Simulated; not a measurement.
# P8Cu4, a composed functional +U: a self-consistent calculation at fixed positions

Program: an electronic-structure code (development build), plane waves with its own PAW datasets. The cell is strained, with displaced atoms. It was generated, and needn't be a real material.

## Input

Lengths are in Å, energies in eV and positions fractional. Keys for the starting density, mixing and convergence are left out.

```yaml
crystal:
  lattice:
    - [5.653777, -0.048327, 0.01624]
    - [-0.040039, 4.704597, 0.004028]
    - [2.845816, -0.018341, 6.777441]
  atoms:
    - { symbol: P, position: [0.849433, 0.092568, 0.553482] }
    - { symbol: P, position: [0.639716, 0.570531, 0.927177] }
    - { symbol: P, position: [0.152101, 0.842505, 0.411188] }
    - { symbol: P, position: [0.322429, 0.371598, 0.090789] }
    - { symbol: Cu, position: [0.740518, 0.466775, 0.420953] }
    - { symbol: Cu, position: [0.768844, 0.954224, 0.096695] }
    - { symbol: Cu, position: [0.264231, 0.542579, 0.573935] }
    - { symbol: Cu, position: [0.240581, 0.018178, 0.898903] }
    - { symbol: P, position: [0.576762, 0.781152, 0.669292] }
    - { symbol: P, position: [0.93283, 0.292488, 0.817494] }
    - { symbol: P, position: [0.443693, 0.248315, 0.294579] }
    - { symbol: P, position: [0.056982, 0.696144, 0.193178] }
kpoints:
  mp_grid: { grid: [4, 4, 3], shift: [0.0, 0.0, 0.0] }
magnetization:
  spin_polarized: false
scf:
  occupations: { method: fermi_dirac }
  lower_state_search: "off"
hamiltonian:
  pseudopotentials: { kind: paw }
  xc:
    exchange: { pbe: { weight: 1.0, kappa: 1.082, mu: 0.152 } }
    correlation: pbe
  hubbard:
    projectors: all-electron-ortho-atomic
    sites: [{ species: Cu, l: d, u_eff: 1.14 }]
basis:
  ecutwfc: 420
```

## Result

- Free energy: -32341.2000 eV per cell, -2695.1000 eV per atom (its zero depends on the PAW datasets)
- Energy extrapolated to zero smearing: -32341.1915 eV per cell
- Valence electrons: 116
- k-points at the start of the run: 26
- Spin: not polarised

Electrons near each atom are the smooth valence density's integral over a sphere (radii in Å: P 1.39, Cu 1.40). The spheres may overlap, only waves up to 11 Å⁻¹ are summed, and the values aren't ionic charges.

| Atom | Electrons |
|---|---|
| P 1 | 5.27 |
| P 2 | 5.32 |
| P 3 | 5.45 |
| P 4 | 5.64 |
| Cu 5 | 19.08 |
| Cu 6 | 18.69 |
| Cu 7 | 18.99 |
| Cu 8 | 18.73 |
| P 9 | 5.07 |
| P 10 | 4.90 |
| P 11 | 5.06 |
| P 12 | 5.34 |

Eigenvalues of the Hubbard occupation matrices (for one spin):

- Cu 5 3d: 0.96 0.97 0.97 0.98 0.98
- Cu 6 3d: 0.96 0.98 0.98 0.98 0.99
- Cu 7 3d: 0.96 0.97 0.97 0.98 0.98
- Cu 8 3d: 0.96 0.97 0.98 0.98 0.99

Long-wave Fourier components of the smooth valence density, as its integral over the cell times exp(-iG·r), in electrons:

| h k l | d, Å | Re | Im |
|---|---|---|---|
| 0 0 1 | 6.769 | -2.84 | -1.78 |
| 1 0 1 | 5.227 | 28.0 | -1.35 |
| 1 0 0 | 5.206 | 0.87 | 0.11 |
| 0 1 0 | 4.704 | -1.77 | 3.68 |
| 0 1 1 | 3.866 | 45.4 | 1.28 |
| 0 1 -1 | 3.860 | 45.1 | -2.18 |
| 1 0 2 | 3.537 | 3.31 | 1.38 |
| 1 -1 1 | 3.523 | 9.03 | -3.77 |
| 1 -1 0 | 3.519 | 5.76 | -1.21 |
| 1 0 -1 | 3.517 | -22.5 | 0.73 |
| 1 1 1 | 3.471 | -0.30 | 0.77 |
| 1 1 0 | 3.462 | 8.31 | 0.64 |
| 0 0 2 | 3.385 | 26.2 | 0.67 |
| 1 -1 2 | 2.840 | 54.2 | -1.57 |

This state isn't known to be the ground state.
